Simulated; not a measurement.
# Pd6Sm2, r2SCAN: a self-consistent calculation at fixed positions

Program: an electronic-structure code (development build), plane waves with its own PAW datasets. The cell is a known structure type with other elements put in, at an estimated volume. It was generated, and needn't be a real material.

## Input

Lengths are in Å, energies in eV and positions fractional. Keys for the starting density, mixing and convergence are left out.

```yaml
crystal:
  lattice:
    - [4.1397989, 4.1397989, 0.0]
    - [0.0, 4.1397989, 4.1397989]
    - [4.1397989, 0.0, 4.1397989]
  atoms:
    - { symbol: Pd, position: [0.0, 0.5, 0.0] }
    - { symbol: Pd, position: [0.5, 0.0, 0.5] }
    - { symbol: Pd, position: [0.0, 0.0, 0.5] }
    - { symbol: Pd, position: [0.5, 0.5, 0.0] }
    - { symbol: Pd, position: [0.0, 0.5, 0.5] }
    - { symbol: Pd, position: [0.5, 0.0, 0.0] }
    - { symbol: Sm, position: [0.0, 0.0, 0.0] }
    - { symbol: Sm, position: [0.5, 0.5, 0.5] }
kpoints:
  mp_grid: { grid: [4, 4, 4], shift: [0.0, 0.0, 0.0] }
magnetization:
  spin_polarized: true
scf:
  occupations: { method: fermi_dirac }
hamiltonian:
  pseudopotentials: { kind: paw }
  xc: r2scan
basis:
  ecutwfc: 500
```

## Result

- Free energy: -58436.4840 eV per cell, -7304.5605 eV per atom (its zero depends on the PAW datasets)
- Energy extrapolated to zero smearing: -58436.3720 eV per cell
- Valence electrons: 140
- k-points at the start of the run: 36 (the crystal's symmetry wasn't imposed)
- Spin: collinear
- Total spin moment of the cell: about 10.8 μB

Electrons near each atom are the smooth valence density's integral over a sphere (radii in Å: Pd 1.40, Sm 1.40). The spheres may overlap, only waves up to 11 Å⁻¹ are summed, and the values aren't ionic charges. The spin moments are the program's own, from other spheres that don't overlap.

| Atom | Electrons | Spin moment, μB |
|---|---|---|
| Pd 1 | 17.35 | -0.04 |
| Pd 2 | 17.35 | -0.04 |
| Pd 3 | 17.35 | -0.04 |
| Pd 4 | 17.35 | -0.04 |
| Pd 5 | 17.35 | -0.03 |
| Pd 6 | 17.35 | -0.03 |
| Sm 7 | 13.83 | 5.29 |
| Sm 8 | 13.83 | 5.29 |

Long-wave Fourier components of the smooth valence density, as its integral over the cell times exp(-iG·r), in electrons:

| h k l | d, Å | Re | Im |
|---|---|---|---|
| 0 1 1 | 4.140 | -6.18 | 0.00 |
| 1 0 1 | 4.140 | -6.19 | 0.00 |
| 1 1 0 | 4.140 | -6.19 | 0.00 |
| 0 1 -1 | 2.927 | -6.00 | 0.00 |
| 1 0 -1 | 2.927 | -6.01 | 0.00 |
| 1 1 2 | 2.927 | -6.01 | 0.00 |
| 1 2 1 | 2.927 | -6.00 | 0.00 |
| 1 -1 0 | 2.927 | -6.00 | 0.00 |
| 2 1 1 | 2.927 | -6.00 | 0.00 |
| 0 0 2 | 2.390 | 69.6 | 0.00 |
| 0 2 0 | 2.390 | 69.7 | 0.00 |
| 2 0 0 | 2.390 | 69.7 | 0.00 |
| 2 2 2 | 2.390 | 69.7 | 0.00 |
| 0 2 2 | 2.070 | 57.6 | 0.00 |

This state isn't known to be the ground state. An open f shell has many self-consistent states, and a run often ends in a higher one.
